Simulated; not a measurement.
# Li4H4Rh, r2SCAN: a self-consistent calculation at fixed positions

Program: an electronic-structure code (development build), plane waves with its own PAW datasets. The cell is strained, with displaced atoms. It was generated, and needn't be a real material.

## Input

Lengths are in Å, energies in eV and positions fractional. Keys for the starting density, mixing and convergence are left out.

```yaml
crystal:
  lattice:
    - [0.097038, -0.024103, 3.994816]
    - [3.366739, -3.279843, 2.090745]
    - [3.156708, 3.16685, -1.941213]
  atoms:
    - { symbol: Li, position: [0.209313, 0.19337, 0.582425] }
    - { symbol: Li, position: [0.388648, 0.380576, 0.189157] }
    - { symbol: Li, position: [0.809078, 0.806083, 0.392363] }
    - { symbol: Li, position: [0.588158, 0.609506, 0.827676] }
    - { symbol: H, position: [0.312007, 0.765745, 0.356641] }
    - { symbol: H, position: [0.058858, 0.629588, 0.769167] }
    - { symbol: H, position: [0.694789, 0.244734, 0.614993] }
    - { symbol: H, position: [0.94018, 0.365908, 0.237798] }
    - { symbol: Rh, position: [0.985624, 0.011633, 0.996365] }
kpoints:
  mp_grid: { grid: [5, 4, 4], shift: [0.5, 0.5, 0.5] }
magnetization:
  spin_polarized: false
scf:
  occupations: { method: fermi_dirac, width: 0.0865 }
  lower_state_search: "off"
hamiltonian:
  pseudopotentials: { kind: paw }
  xc: r2scan
basis:
  ecutwfc: 500
```

## Result

- Free energy: -7302.4545 eV per cell, -811.3838 eV per atom (its zero depends on the PAW datasets)
- Energy extrapolated to zero smearing: -7302.4296 eV per cell
- Valence electrons: 33
- k-points at the start of the run: 40
- Spin: not polarised

Electrons near each atom are the smooth valence density's integral over a sphere (radii in Å: Li 1.40, H 0.66, Rh 1.40). The spheres may overlap, only waves up to 11 Å⁻¹ are summed, and the values aren't ionic charges.

| Atom | Electrons |
|---|---|
| Li 1 | 2.90 |
| Li 2 | 2.85 |
| Li 3 | 2.84 |
| Li 4 | 2.81 |
| H 5 | 0.64 |
| H 6 | 0.64 |
| H 7 | 0.64 |
| H 8 | 0.66 |
| Rh 9 | 16.12 |

Long-wave Fourier components of the smooth valence density, as its integral over the cell times exp(-iG·r), in electrons:

| h k l | d, Å | Re | Im |
|---|---|---|---|
| 0 1 0 | 4.654 | 11.0 | -1.17 |
| 0 0 1 | 4.496 | 10.9 | -0.20 |
| 1 1 0 | 3.477 | 10.5 | 0.39 |
| 1 1 -1 | 3.406 | 10.8 | -0.59 |
| 1 0 0 | 3.374 | 10.5 | 0.76 |
| 1 0 -1 | 3.334 | 10.2 | 1.14 |
| 0 1 1 | 3.257 | 8.69 | -0.37 |
| 0 1 -1 | 3.210 | 9.16 | -0.56 |
| 1 2 0 | 2.426 | 7.34 | -0.17 |
| 1 2 -1 | 2.392 | 12.7 | -0.35 |
| 1 1 1 | 2.369 | 12.6 | 0.54 |
| 0 2 0 | 2.327 | 4.92 | -1.10 |
| 1 0 1 | 2.327 | 6.20 | 0.81 |
| 1 -1 0 | 2.323 | 12.4 | 1.26 |

This state isn't known to be the ground state.
